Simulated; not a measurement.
# Ag2F6C6Na2, r2SCAN: a self-consistent calculation at fixed positions

Program: an electronic-structure code (development build), plane waves with its own PAW datasets. The cell is a known structure type with other elements put in, then strained and with its atoms displaced. It was generated, and needn't be a real material.

## Input

Lengths are in Å, energies in eV and positions fractional. Keys for the starting density, mixing and convergence are left out.

```yaml
crystal:
  lattice:
    - [7.041308, 0.00529, -0.04147]
    - [-3.516073, 6.126987, 0.021864]
    - [-3.559361, 2.04183, 7.036778]
  atoms:
    - { symbol: Ag, position: [0.008343, 0.998201, 0.007093] }
    - { symbol: Ag, position: [0.503692, 0.498224, 0.501499] }
    - { symbol: F, position: [0.431961, 0.271208, 0.314697] }
    - { symbol: F, position: [0.724832, 0.84034, 0.318134] }
    - { symbol: F, position: [0.145721, 0.553436, 0.315616] }
    - { symbol: F, position: [0.552784, 0.726046, 0.687697] }
    - { symbol: F, position: [0.282492, 0.142538, 0.696563] }
    - { symbol: F, position: [0.846317, 0.428915, 0.694735] }
    - { symbol: C, position: [0.292075, 0.180815, 0.174206] }
    - { symbol: C, position: [0.821785, 0.936987, 0.178974] }
    - { symbol: C, position: [0.073989, 0.712903, 0.179605] }
    - { symbol: C, position: [0.711041, 0.815945, 0.823933] }
    - { symbol: C, position: [0.18046, 0.064913, 0.82437] }
    - { symbol: C, position: [0.930402, 0.298868, 0.811456] }
    - { symbol: Na, position: [0.189445, 0.808368, 0.56929] }
    - { symbol: Na, position: [0.796789, 0.184143, 0.418595] }
kpoints:
  mp_grid: { grid: [3, 3, 3], shift: [0.0, 0.0, 0.0] }
magnetization:
  spin_polarized: false
scf:
  occupations: { method: fermi_dirac }
  lower_state_search: "off"
hamiltonian:
  pseudopotentials: { kind: paw }
  xc: r2scan
basis:
  ecutwfc: 500
```

## Result

- Free energy: -24514.4284 eV per cell, -1532.1518 eV per atom (its zero depends on the PAW datasets)
- Energy extrapolated to zero smearing: -24514.1420 eV per cell
- Valence electrons: 122
- k-points at the start of the run: 14
- Spin: not polarised

Electrons near each atom are the smooth valence density's integral over a sphere (radii in Å: Ag 1.40, F 0.96, C 1.06, Na 1.40). The spheres may overlap, only waves up to 11 Å⁻¹ are summed, and the values aren't ionic charges.

| Atom | Electrons |
|---|---|
| Ag 1 | 18.75 |
| Ag 2 | 17.91 |
| F 3 | 6.90 |
| F 4 | 6.88 |
| F 5 | 6.88 |
| F 6 | 6.90 |
| F 7 | 6.90 |
| F 8 | 7.05 |
| C 9 | 4.16 |
| C 10 | 4.04 |
| C 11 | 4.11 |
| C 12 | 4.13 |
| C 13 | 4.19 |
| C 14 | 4.83 |
| Na 15 | 8.11 |
| Na 16 | 8.11 |

Long-wave Fourier components of the smooth valence density, as its integral over the cell times exp(-iG·r), in electrons:

| h k l | d, Å | Re | Im |
|---|---|---|---|
| 0 0 1 | 7.015 | -19.8 | -0.75 |
| 0 1 0 | 5.885 | 7.30 | -0.04 |
| 1 -1 -1 | 5.877 | 6.85 | 0.40 |
| 1 0 0 | 5.852 | 5.98 | -0.71 |
| 1 0 -1 | 5.306 | 32.5 | -0.06 |
| 0 1 1 | 5.297 | 31.9 | -1.14 |
| 1 -1 0 | 5.255 | 31.3 | -2.02 |
| 1 -1 -2 | 4.005 | 31.7 | -0.51 |
| 0 1 -1 | 3.992 | 31.2 | 0.51 |
| 1 0 1 | 3.967 | 31.9 | -2.51 |
| 1 1 0 | 3.537 | 22.4 | -0.44 |
| 1 -2 -1 | 3.532 | 22.5 | -1.57 |
| 2 -1 -1 | 3.521 | 22.1 | -1.92 |
| 0 0 2 | 3.508 | 2.43 | 0.34 |

This state isn't known to be the ground state.
